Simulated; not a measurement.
# Mn2Cl2Li2, r2SCAN: a self-consistent calculation at fixed positions

Program: an electronic-structure code (development build), plane waves with its own PAW datasets. The cell is a known structure type with other elements put in, at an estimated volume. It was generated, and needn't be a real material.

## Input

Lengths are in Å, energies in eV and positions fractional. Keys for the starting density, mixing and convergence are left out.

```yaml
crystal:
  lattice:
    - [4.427745, 0.0, 0.0]
    - [0.0, 4.427745, 0.0]
    - [0.0, 0.0, 6.381823]
  atoms:
    - { symbol: Mn, position: [0.0, 0.0, 0.0] }
    - { symbol: Mn, position: [0.5, 0.5, 0.0] }
    - { symbol: Cl, position: [0.0, 0.5, 0.7638] }
    - { symbol: Cl, position: [0.5, 0.0, 0.2362] }
    - { symbol: Li, position: [0.0, 0.0, 0.5] }
    - { symbol: Li, position: [0.5, 0.5, 0.5] }
kpoints:
  mp_grid: { grid: [4, 4, 3], shift: [0.5, 0.5, 0.0] }
magnetization:
  spin_polarized: false
scf:
  occupations: { method: gaussian, width: 0.1288 }
  lower_state_search: "off"
hamiltonian:
  pseudopotentials: { kind: paw }
  xc: r2scan
basis:
  ecutwfc: 500
```

## Result

- Free energy: -10379.8146 eV per cell, -1729.9691 eV per atom (its zero depends on the PAW datasets)
- Energy extrapolated to zero smearing: -10379.7272 eV per cell
- Valence electrons: 50
- k-points at the start of the run: 6
- Spin: not polarised

Electrons near each atom are the smooth valence density's integral over a sphere (radii in Å: Mn 1.40, Cl 1.28, Li 1.40). The spheres may overlap, only waves up to 11 Å⁻¹ are summed, and the values aren't ionic charges.

| Atom | Electrons |
|---|---|
| Mn 1 | 13.98 |
| Mn 2 | 13.98 |
| Cl 3 | 6.22 |
| Cl 4 | 6.22 |
| Li 5 | 2.39 |
| Li 6 | 2.39 |

Long-wave Fourier components of the smooth valence density, as its integral over the cell times exp(-iG·r), in electrons:

| h k l | d, Å | Re | Im |
|---|---|---|---|
| 0 0 1 | 6.382 | 23.5 | 0.00 |
| 0 1 1 | 3.638 | 0.00 | -8.51 |
| 0 1 -1 | 3.638 | 0.00 | 8.51 |
| 1 0 1 | 3.638 | 0.00 | 8.51 |
| 1 0 -1 | 3.638 | 0.00 | -8.51 |
| 0 0 2 | 3.191 | 17.6 | 0.00 |
| 1 1 0 | 3.131 | 17.5 | 0.00 |
| 1 -1 0 | 3.131 | 17.5 | 0.00 |
| 1 1 1 | 2.811 | 16.0 | 0.00 |
| 1 1 -1 | 2.811 | 16.0 | 0.00 |
| 1 -1 1 | 2.811 | 16.0 | 0.00 |
| 1 -1 -1 | 2.811 | 16.0 | 0.00 |
| 0 1 2 | 2.589 | 0.00 | -0.72 |
| 0 1 -2 | 2.589 | 0.00 | 0.72 |

This state isn't known to be the ground state.
